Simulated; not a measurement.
# F6Rb3Y, a composed functional: a self-consistent calculation at fixed positions

Program: an electronic-structure code (development build), plane waves with its own PAW datasets. The cell matches entry 1529659 of the Crystallography Open Database, at 1.045 times its volume per atom.

## Input

Lengths are in Å, energies in eV and positions fractional. Keys for the starting density, mixing and convergence are left out.

```yaml
crystal:
  lattice:
    - [0.0, 6.645859, 0.0]
    - [6.645859, 0.0, 0.0]
    - [3.32293, 3.32293, -4.768784]
  atoms:
    - { symbol: F, position: [0.21, 0.21, 0.58] }
    - { symbol: F, position: [0.79, 0.79, 0.42] }
    - { symbol: Rb, position: [0.75, 0.25, 0.5] }
    - { symbol: Rb, position: [0.25, 0.75, 0.5] }
    - { symbol: Rb, position: [0.5, 0.5, 0.0] }
    - { symbol: F, position: [0.0, 0.29, 0.0] }
    - { symbol: F, position: [0.29, 0.0, 0.0] }
    - { symbol: F, position: [0.0, 0.71, 0.0] }
    - { symbol: F, position: [0.71, 0.0, 0.0] }
    - { symbol: "Y", position: [0.0, 0.0, 0.0] }
kpoints:
  mp_grid: { grid: [4, 4, 4], shift: [0.0, 0.0, 0.0] }
magnetization:
  spin_polarized: false
scf:
  occupations: { method: fermi_dirac, width: 0.0226 }
  lower_state_search: "off"
hamiltonian:
  pseudopotentials: { kind: paw }
  xc: { exchange: b88, correlation: pbe }
basis:
  ecutwfc: 420
```

## Result

- Free energy: -18574.3045 eV per cell, -1857.4304 eV per atom (its zero depends on the PAW datasets)
- Energy extrapolated to zero smearing: -18574.3045 eV per cell
- Valence electrons: 80
- k-points at the start of the run: 13
- Spin: not polarised

Electrons near each atom are the smooth valence density's integral over a sphere (radii in Å: F 0.96, Rb 1.40, Y 1.40). The spheres may overlap, only waves up to 11 Å⁻¹ are summed, and the values aren't ionic charges.

| Atom | Electrons |
|---|---|
| F 1 | 6.76 |
| F 2 | 6.76 |
| Rb 3 | 7.47 |
| Rb 4 | 7.47 |
| Rb 5 | 7.45 |
| F 6 | 6.80 |
| F 7 | 6.80 |
| F 8 | 6.80 |
| F 9 | 6.80 |
| Y 10 | 10.39 |

Long-wave Fourier components of the smooth valence density, as its integral over the cell times exp(-iG·r), in electrons:

| h k l | d, Å | Re | Im |
|---|---|---|---|
| 0 1 0 | 5.453 | 15.0 | 0.00 |
| 0 1 1 | 5.453 | 15.0 | 0.00 |
| 1 0 0 | 5.453 | 15.0 | 0.00 |
| 1 0 1 | 5.453 | 15.0 | 0.00 |
| 0 0 1 | 4.769 | 16.2 | 0.00 |
| 1 1 1 | 4.699 | 7.90 | 0.00 |
| 1 -1 0 | 4.699 | 7.90 | 0.00 |
| 1 1 0 | 3.347 | 4.06 | 0.00 |
| 1 -1 1 | 3.347 | 4.06 | 0.00 |
| 1 -1 -1 | 3.347 | 4.06 | 0.00 |
| 1 1 2 | 3.347 | 4.06 | 0.00 |
| 0 2 1 | 3.323 | 33.5 | 0.00 |
| 2 0 1 | 3.323 | 33.5 | 0.00 |
| 0 1 2 | 2.868 | 1.93 | 0.00 |

This state isn't known to be the ground state.
